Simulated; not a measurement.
# Ag2Cr2Se4S, r2SCAN +U: a self-consistent calculation at fixed positions

Program: an electronic-structure code (development build), plane waves with its own PAW datasets. The cell is a crystal's, with a point defect. It was generated, and needn't be a real material.

## Input

Lengths are in Å, energies in eV and positions fractional. Keys for the starting density, mixing and convergence are left out.

```yaml
crystal:
  lattice:
    - [5.772597, 3.342018, -0.067393]
    - [-1.931617, 3.354866, -0.014422]
    - [-0.047196, -2.295832, 7.564374]
  atoms:
    - { symbol: Ag, position: [0.063694, 0.209032, 0.446957] }
    - { symbol: Ag, position: [0.556569, 0.694636, 0.450617] }
    - { symbol: Cr, position: [0.981431, 0.997952, 0.999261] }
    - { symbol: Cr, position: [0.492225, 0.490964, 0.998221] }
    - { symbol: Se, position: [0.126704, 0.423864, 0.78941] }
    - { symbol: Se, position: [0.646048, 0.903247, 0.790366] }
    - { symbol: Se, position: [0.36809, 0.087346, 0.175016] }
    - { symbol: Se, position: [0.866757, 0.561085, 0.154643] }
    - { symbol: S, position: [0.845182, 0.635231, 0.647802] }
kpoints:
  mp_grid: { grid: [3, 5, 3], shift: [0.5, 0.5, 0.5] }
magnetization:
  spin_polarized: false
scf:
  occupations: { method: fermi_dirac }
  lower_state_search: "off"
hamiltonian:
  pseudopotentials: { kind: paw }
  xc: r2scan
  hubbard:
    projectors: all-electron-ortho-atomic
    sites: [{ species: Cr, l: d, u: 3.86, j: 0.69 }]
total_charge: 1
basis:
  ecutwfc: 500
```

## Result

- Free energy: -44792.0978 eV per cell, -4976.8998 eV per atom (its zero depends on the PAW datasets)
- Energy extrapolated to zero smearing: -44792.0175 eV per cell
- Valence electrons: 135
- k-points at the start of the run: 23
- Spin: not polarised

Electrons near each atom are the smooth valence density's integral over a sphere (radii in Å: Ag 1.40, Cr 1.40, Se 1.40, S 1.32). The spheres may overlap, only waves up to 11 Å⁻¹ are summed, and the values aren't ionic charges.

| Atom | Electrons |
|---|---|
| Ag 1 | 17.86 |
| Ag 2 | 17.94 |
| Cr 3 | 13.11 |
| Cr 4 | 12.93 |
| Se 5 | 15.08 |
| Se 6 | 15.42 |
| Se 7 | 15.01 |
| Se 8 | 15.10 |
| S 9 | 5.75 |

Eigenvalues of the Hubbard occupation matrices (for one spin):

- Cr 3 3d: 0.09 0.20 0.29 0.89 0.95
- Cr 4 3d: 0.07 0.18 0.25 0.92 0.96

Long-wave Fourier components of the smooth valence density, as its integral over the cell times exp(-iG·r), in electrons:

| h k l | d, Å | Re | Im |
|---|---|---|---|
| 0 0 1 | 7.545 | 11.8 | -3.62 |
| 1 0 0 | 6.579 | 3.75 | 5.48 |
| 1 0 -1 | 5.422 | 5.03 | -3.02 |
| 1 0 1 | 4.597 | -4.52 | 4.17 |
| 0 0 2 | 3.772 | 9.95 | 4.44 |
| 0 1 -1 | 3.756 | 6.44 | 0.68 |
| 0 1 0 | 3.743 | -5.27 | 1.22 |
| 1 0 -2 | 3.534 | -3.87 | 2.84 |
| 1 1 -1 | 3.323 | 29.0 | 29.5 |
| 1 -1 0 | 3.311 | 27.3 | 19.3 |
| 2 0 0 | 3.289 | 32.2 | -12.0 |
| 2 0 -1 | 3.216 | -33.6 | 32.9 |
| 1 -1 1 | 3.204 | -32.5 | -25.5 |
| 1 1 0 | 3.199 | -28.0 | -25.5 |

This state isn't known to be the ground state.
